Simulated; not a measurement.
# S2CrNa, PBEsol: a self-consistent calculation at fixed positions

Program: an electronic-structure code (development build), plane waves with its own PAW datasets. The cell is a known structure type with other elements put in, then strained and with its atoms displaced. It was generated, and needn't be a real material.

## Input

Lengths are in Å, energies in eV and positions fractional. Keys for the starting density, mixing and convergence are left out.

```yaml
crystal:
  lattice:
    - [0.024781, 3.580855, -0.10552]
    - [2.959603, -1.768964, 0.118875]
    - [-1.125301, 1.988488, -6.622952]
  atoms:
    - { symbol: S, position: [0.808976, 0.772285, 0.188329] }
    - { symbol: S, position: [0.226399, 0.232789, 0.819067] }
    - { symbol: Cr, position: [0.520993, 0.933823, 0.98263] }
    - { symbol: Na, position: [0.028022, 0.497731, 0.503056] }
kpoints:
  mp_grid: { grid: [6, 6, 3], shift: [0.0, 0.5, 0.5] }
magnetization:
  spin_polarized: false
scf:
  occupations: { method: fermi_dirac, width: 0.0117 }
  lower_state_search: "off"
hamiltonian:
  pseudopotentials: { kind: paw }
  xc: pbesol
basis:
  ecutwfc: 420
```

## Result

- Free energy: -6597.2503 eV per cell, -1649.3126 eV per atom (its zero depends on the PAW datasets)
- Energy extrapolated to zero smearing: -6597.2485 eV per cell
- Valence electrons: 35
- k-points at the start of the run: 54
- Spin: not polarised

Electrons near each atom are the smooth valence density's integral over a sphere (radii in Å: S 1.32, Cr 1.40, Na 1.40). The spheres may overlap, only waves up to 11 Å⁻¹ are summed, and the values aren't ionic charges.

| Atom | Electrons |
|---|---|
| S 1 | 5.38 |
| S 2 | 5.57 |
| Cr 3 | 13.78 |
| Na 4 | 8.31 |

Long-wave Fourier components of the smooth valence density, as the integral over the cell of the density times exp(-iG·r), in electrons:

| h k l | d, Å | Re | Im |
|---|---|---|---|
| 0 0 1 | 6.534 | 8.45 | 1.42 |
| 0 0 2 | 3.267 | 12.3 | 2.07 |
| 1 -1 1 | 3.040 | -0.55 | 2.49 |
| 1 0 0 | 3.034 | -1.42 | -0.08 |
| 1 0 1 | 2.968 | -10.7 | 0.79 |
| 0 1 0 | 2.917 | 2.48 | 3.65 |
| 0 1 -1 | 2.878 | 11.0 | 2.97 |
| 1 -1 0 | 2.845 | -9.37 | 5.56 |
| 1 -1 2 | 2.676 | -17.6 | 4.73 |
| 1 0 -1 | 2.577 | -17.2 | 3.21 |
| 0 1 1 | 2.490 | 16.5 | 3.94 |
| 1 0 2 | 2.460 | -0.33 | -2.28 |
| 0 1 -2 | 2.421 | -0.85 | 1.21 |
| 1 -1 -1 | 2.320 | 1.24 | 3.61 |

This state isn't known to be the ground state. Spin polarisation was switched off, and a magnetic state may lie much lower.
